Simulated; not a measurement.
# Li4O8Ga4, LDA: a self-consistent calculation at fixed positions

Program: an electronic-structure code (development build), plane waves with its own PAW datasets. The cell is a crystal's, with a point defect. It was generated, and needn't be a real material.

## Input

Lengths are in Å, energies in eV and positions fractional. Keys for the starting density, mixing and convergence are left out.

```yaml
crystal:
  lattice:
    - [5.116401, -0.0002, -0.004732]
    - [-0.000236, 6.475681, -0.013749]
    - [-0.00439, -0.010808, 5.00004]
  atoms:
    - { symbol: Li, position: [0.398166, 0.130557, 0.529372] }
    - { symbol: Li, position: [0.562937, 0.86013, 0.056101] }
    - { symbol: Li, position: [0.064103, 0.625591, 0.012133] }
    - { symbol: Li, position: [0.953376, 0.403739, 0.526079] }
    - { symbol: O, position: [0.054648, 0.109478, 0.359633] }
    - { symbol: O, position: [0.900414, 0.938521, 0.844217] }
    - { symbol: O, position: [0.458241, 0.63477, 0.84391] }
    - { symbol: Ga, position: [0.576625, 0.38584, 0.37271] }
    - { symbol: Ga, position: [0.055433, 0.136669, 0.008614] }
    - { symbol: O, position: [0.871323, 0.874942, 0.506639] }
    - { symbol: Ga, position: [0.397953, 0.623933, 0.498758] }
    - { symbol: Ga, position: [0.609302, 0.372492, 0.993825] }
    - { symbol: O, position: [0.414371, 0.134004, 0.943848] }
    - { symbol: O, position: [0.607697, 0.850627, 0.357795] }
    - { symbol: O, position: [0.096711, 0.632034, 0.413011] }
    - { symbol: O, position: [0.925012, 0.341955, 0.898663] }
kpoints:
  mp_grid: { grid: [4, 3, 4], shift: [0.0, 0.0, 0.5] }
magnetization:
  spin_polarized: false
scf:
  occupations: { method: fermi_dirac, width: 0.0123 }
  lower_state_search: "off"
hamiltonian:
  pseudopotentials: { kind: paw }
  xc: lda
total_charge: -1
basis:
  ecutwfc: 420
```

## Result

- Free energy: -20057.3112 eV per cell, -1253.5819 eV per atom (its zero depends on the PAW datasets)
- Energy extrapolated to zero smearing: -20057.3086 eV per cell
- Valence electrons: 113
- k-points at the start of the run: 24
- Spin: not polarised

Electrons near each atom are the smooth valence density's integral over a sphere (radii in Å: Li 1.40, O 0.95, Ga 1.40). The spheres may overlap, only waves up to 11 Å⁻¹ are summed, and the values aren't ionic charges.

| Atom | Electrons |
|---|---|
| Li 1 | 3.51 |
| Li 2 | 5.10 |
| Li 3 | 3.08 |
| Li 4 | 4.26 |
| O 5 | 5.64 |
| O 6 | 5.67 |
| O 7 | 5.76 |
| Ga 8 | 13.37 |
| Ga 9 | 14.91 |
| O 10 | 5.39 |
| Ga 11 | 14.66 |
| Ga 12 | 14.00 |
| O 13 | 5.73 |
| O 14 | 5.69 |
| O 15 | 5.82 |
| O 16 | 6.05 |

Long-wave Fourier components of the smooth valence density, as its integral over the cell times exp(-iG·r), in electrons:

| h k l | d, Å | Re | Im |
|---|---|---|---|
| 0 1 0 | 6.476 | -8.35 | -9.98 |
| 1 0 0 | 5.116 | -8.41 | 4.82 |
| 0 0 1 | 5.000 | 1.98 | -5.34 |
| 1 -1 0 | 4.015 | 17.1 | 4.13 |
| 1 1 0 | 4.014 | 26.6 | -5.50 |
| 0 1 -1 | 3.966 | 11.6 | -24.4 |
| 0 1 1 | 3.949 | 7.04 | -20.6 |
| 1 0 -1 | 3.579 | 6.30 | 0.66 |
| 1 0 1 | 3.573 | 8.02 | 8.74 |
| 0 2 0 | 3.238 | -0.53 | -2.22 |
| 1 1 -1 | 3.137 | -1.96 | -11.3 |
| 1 -1 1 | 3.132 | -3.81 | -9.07 |
| 1 -1 -1 | 3.129 | 5.67 | -6.77 |
| 1 1 1 | 3.124 | -1.18 | -13.5 |

This state isn't known to be the ground state.
